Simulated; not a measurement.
# SnSe4CuZn, PBE with spin-orbit coupling: a self-consistent calculation at fixed positions

Program: an electronic-structure code (development build), plane waves with its own PAW datasets. The cell is a crystal's, with a point defect. It was generated, and needn't be a real material.

## Input

Lengths are in Å, energies in eV and positions fractional. Keys for the starting density, mixing and convergence are left out.

```yaml
crystal:
  lattice:
    - [-0.017666, 5.577553, -0.047743]
    - [5.492688, -0.017666, 0.016386]
    - [2.721181, 2.827525, -5.595365]
  atoms:
    - { symbol: Sn, position: [0.476692, 0.506302, 0.022792] }
    - { symbol: Se, position: [0.584654, 0.690074, 0.249206] }
    - { symbol: Se, position: [0.372065, 0.908949, 0.746588] }
    - { symbol: Se, position: [0.070506, 0.07391, 0.289492] }
    - { symbol: Se, position: [0.896575, 0.303872, 0.711509] }
    - { symbol: Cu, position: [0.267662, 0.749999, 0.48276] }
    - { symbol: Zn, position: [0.965719, 0.031068, 0.055797] }
kpoints:
  mp_grid: { grid: [4, 4, 3], shift: [0.5, 0.0, 0.0] }
magnetization:
  noncollinear: true
  spin_orbit: true
scf:
  occupations: { method: cold, width: 0.1933 }
hamiltonian:
  pseudopotentials: { kind: paw_fr }
  xc: pbe
basis:
  ecutwfc: 420
```

## Result

- Free energy: -37847.0738 eV per cell, -5406.7248 eV per atom (its zero depends on the PAW datasets)
- Energy extrapolated to zero smearing: -37847.0759 eV per cell
- Valence electrons: 109
- k-points at the start of the run: 24
- Spin: spinor wavefunctions, with every site's spin moment under 0.01 μB

Electrons near each atom are the smooth valence density's integral over a sphere (radii in Å: Sn 1.40, Se 1.40, Cu 1.40, Zn 1.40). The spheres may overlap, only waves up to 11 Å⁻¹ are summed, and the values aren't ionic charges.

| Atom | Electrons |
|---|---|
| Sn 1 | 12.26 |
| Se 2 | 15.66 |
| Se 3 | 14.98 |
| Se 4 | 15.37 |
| Se 5 | 14.85 |
| Cu 6 | 19.09 |
| Zn 7 | 11.89 |

Long-wave Fourier components of the smooth valence density, as its integral over the cell times exp(-iG·r), in electrons:

| h k l | d, Å | Re | Im |
|---|---|---|---|
| 0 0 1 | 5.579 | -3.03 | -7.06 |
| 1 0 1 | 5.023 | -3.23 | 16.1 |
| 1 0 0 | 4.955 | -0.79 | -16.8 |
| 0 1 0 | 4.939 | 13.2 | 16.5 |
| 0 1 1 | 4.917 | 9.53 | -15.4 |
| 1 -1 0 | 3.926 | 1.98 | 19.4 |
| 1 1 1 | 3.901 | 1.64 | -2.18 |
| 1 -1 1 | 3.235 | 35.8 | -41.0 |
| 1 1 2 | 3.209 | 23.4 | 36.3 |
| 1 -1 -1 | 3.186 | 24.9 | 44.0 |
| 1 1 0 | 3.185 | 38.5 | -42.5 |
| 1 0 2 | 3.119 | 6.61 | -15.8 |
| 0 1 -1 | 3.088 | -12.7 | -10.7 |
| 0 1 2 | 3.071 | -18.4 | 13.6 |

This state isn't known to be the ground state.
